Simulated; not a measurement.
# Al2HgS4, a composed functional: a self-consistent calculation at fixed positions

Program: an electronic-structure code (development build), plane waves with its own PAW datasets. The cell is a crystal's, with a point defect. It was generated, and needn't be a real material.

## Input

Lengths are in Å, energies in eV and positions fractional. Keys for the starting density, mixing and convergence are left out.

```yaml
crystal:
  lattice:
    - [-0.038255, 5.418167, -0.040863]
    - [5.449635, -0.038255, -0.054179]
    - [2.756335, 2.728153, -5.102602]
  atoms:
    - { symbol: Al, position: [0.47551, 0.468031, 0.031637] }
    - { symbol: Hg, position: [0.990478, 0.01603, 0.023714] }
    - { symbol: S, position: [0.725805, 0.238176, 0.519188] }
    - { symbol: S, position: [0.403943, 0.411371, 0.71114] }
    - { symbol: Al, position: [0.56491, 0.11461, 0.303684] }
    - { symbol: S, position: [0.872326, 0.845352, 0.732717] }
    - { symbol: S, position: [0.139111, 0.600527, 0.285626] }
kpoints:
  mp_grid: { grid: [4, 4, 4], shift: [0.5, 0.0, 0.0] }
magnetization:
  spin_polarized: false
scf:
  occupations: { method: fermi_dirac, width: 0.0264 }
  lower_state_search: "off"
hamiltonian:
  pseudopotentials: { kind: paw }
  xc: { exchange: rpw86, correlation: none }
basis:
  ecutwfc: 420
```

## Result

- Free energy: -18424.6801 eV per cell, -2632.0972 eV per atom (its zero depends on the PAW datasets)
- Energy extrapolated to zero smearing: -18424.6759 eV per cell
- Valence electrons: 50
- k-points at the start of the run: 32
- Spin: not polarised

Electrons near each atom are the smooth valence density's integral over a sphere (radii in Å: Al 1.40, Hg 1.40, S 1.32). The spheres may overlap, only waves up to 11 Å⁻¹ are summed, and the values aren't ionic charges.

| Atom | Electrons |
|---|---|
| Al 1 | 2.50 |
| Hg 2 | 18.72 |
| S 3 | 5.48 |
| S 4 | 5.44 |
| Al 5 | 2.38 |
| S 6 | 5.31 |
| S 7 | 5.39 |

Long-wave Fourier components of the smooth valence density, as its integral over the cell times exp(-iG·r), in electrons:

| h k l | d, Å | Re | Im |
|---|---|---|---|
| 0 0 1 | 5.054 | 10.6 | 0.47 |
| 0 1 1 | 4.837 | 15.7 | 1.28 |
| 1 0 1 | 4.806 | 11.8 | -6.51 |
| 0 1 0 | 4.756 | 11.4 | -3.27 |
| 1 0 0 | 4.745 | 15.0 | 2.92 |
| 1 -1 0 | 3.869 | 14.8 | 2.16 |
| 1 1 1 | 3.814 | 9.70 | -4.10 |
| 1 1 2 | 3.082 | 15.5 | -12.7 |
| 1 -1 -1 | 3.077 | 14.2 | -3.98 |
| 1 -1 1 | 3.067 | 16.4 | 8.17 |
| 1 1 0 | 3.009 | 15.6 | 8.72 |
| 0 1 2 | 2.892 | 11.7 | -8.81 |
| 1 0 2 | 2.881 | 11.0 | 1.75 |
| 1 0 -1 | 2.842 | 13.9 | 2.01 |

This state isn't known to be the ground state.
